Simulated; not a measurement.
# O6Ti2Co2, a composed functional: a self-consistent calculation at fixed positions

Program: an electronic-structure code (development build), plane waves with its own PAW datasets. The cell matches entry 2310633 of the Crystallography Open Database, at 0.998 times its volume per atom.

## Input

Lengths are in Å, energies in eV and positions fractional. Keys for the starting density, mixing and convergence are left out.

```yaml
crystal:
  lattice:
    - [5.48050516, 0.0, 0.0]
    - [3.14349129, 4.4893657, 0.0]
    - [3.14349129, 1.63639734, 4.18050647]
  atoms:
    - { symbol: O, position: [0.558, 0.956, 0.221] }
    - { symbol: O, position: [0.221, 0.558, 0.956] }
    - { symbol: O, position: [0.956, 0.221, 0.558] }
    - { symbol: O, position: [0.442, 0.044, 0.779] }
    - { symbol: O, position: [0.779, 0.442, 0.044] }
    - { symbol: O, position: [0.044, 0.779, 0.442] }
    - { symbol: Ti, position: [0.1465, 0.1465, 0.1465] }
    - { symbol: Ti, position: [0.8535, 0.8535, 0.8535] }
    - { symbol: Co, position: [0.3549, 0.3549, 0.3549] }
    - { symbol: Co, position: [0.6451, 0.6451, 0.6451] }
kpoints:
  mp_grid: { grid: [4, 4, 4], shift: [0.0, 0.0, 0.0] }
magnetization:
  spin_polarized: false
scf:
  occupations: { method: tetrahedron }
  lower_state_search: "off"
hamiltonian:
  pseudopotentials: { kind: paw }
  xc: { exchange: r2scan, correlation: pbesol }
basis:
  ecutwfc: 500
```

## Result

- Free energy: -18713.6118 eV per cell, -1871.3612 eV per atom (its zero depends on the PAW datasets)
- Valence electrons: 94
- k-points at the start of the run: 14
- Spin: not polarised

Electrons near each atom are the smooth valence density's integral over a sphere (radii in Å: O 0.95, Ti 1.40, Co 1.39). The spheres may overlap, only waves up to 11 Å⁻¹ are summed, and the values aren't ionic charges.

| Atom | Electrons |
|---|---|
| O 1 | 5.79 |
| O 2 | 5.79 |
| O 3 | 5.79 |
| O 4 | 5.79 |
| O 5 | 5.79 |
| O 6 | 5.79 |
| Ti 7 | 12.08 |
| Ti 8 | 12.08 |
| Co 9 | 16.44 |
| Co 10 | 16.44 |

Long-wave Fourier components of the smooth valence density, as its integral over the cell times exp(-iG·r), in electrons:

| h k l | d, Å | Re | Im |
|---|---|---|---|
| 1 1 1 | 4.636 | 6.61 | 0.00 |
| 0 0 1 | 4.181 | -4.54 | 0.00 |
| 1 0 0 | 4.181 | -4.54 | 0.00 |
| 0 1 0 | 4.181 | -4.54 | 0.00 |
| 1 0 1 | 3.708 | -14.9 | 0.00 |
| 1 1 0 | 3.708 | -14.9 | 0.00 |
| 0 1 1 | 3.708 | -14.9 | 0.00 |
| 1 1 2 | 2.724 | -29.3 | 0.00 |
| 2 1 1 | 2.724 | -29.3 | 0.00 |
| 1 2 1 | 2.724 | -29.3 | 0.00 |
| 0 1 -1 | 2.531 | 23.9 | 0.00 |
| 1 0 -1 | 2.531 | 23.9 | 0.00 |
| 1 -1 0 | 2.531 | 23.9 | 0.00 |
| 1 2 2 | 2.349 | 1.03 | 0.00 |

This state isn't known to be the ground state.
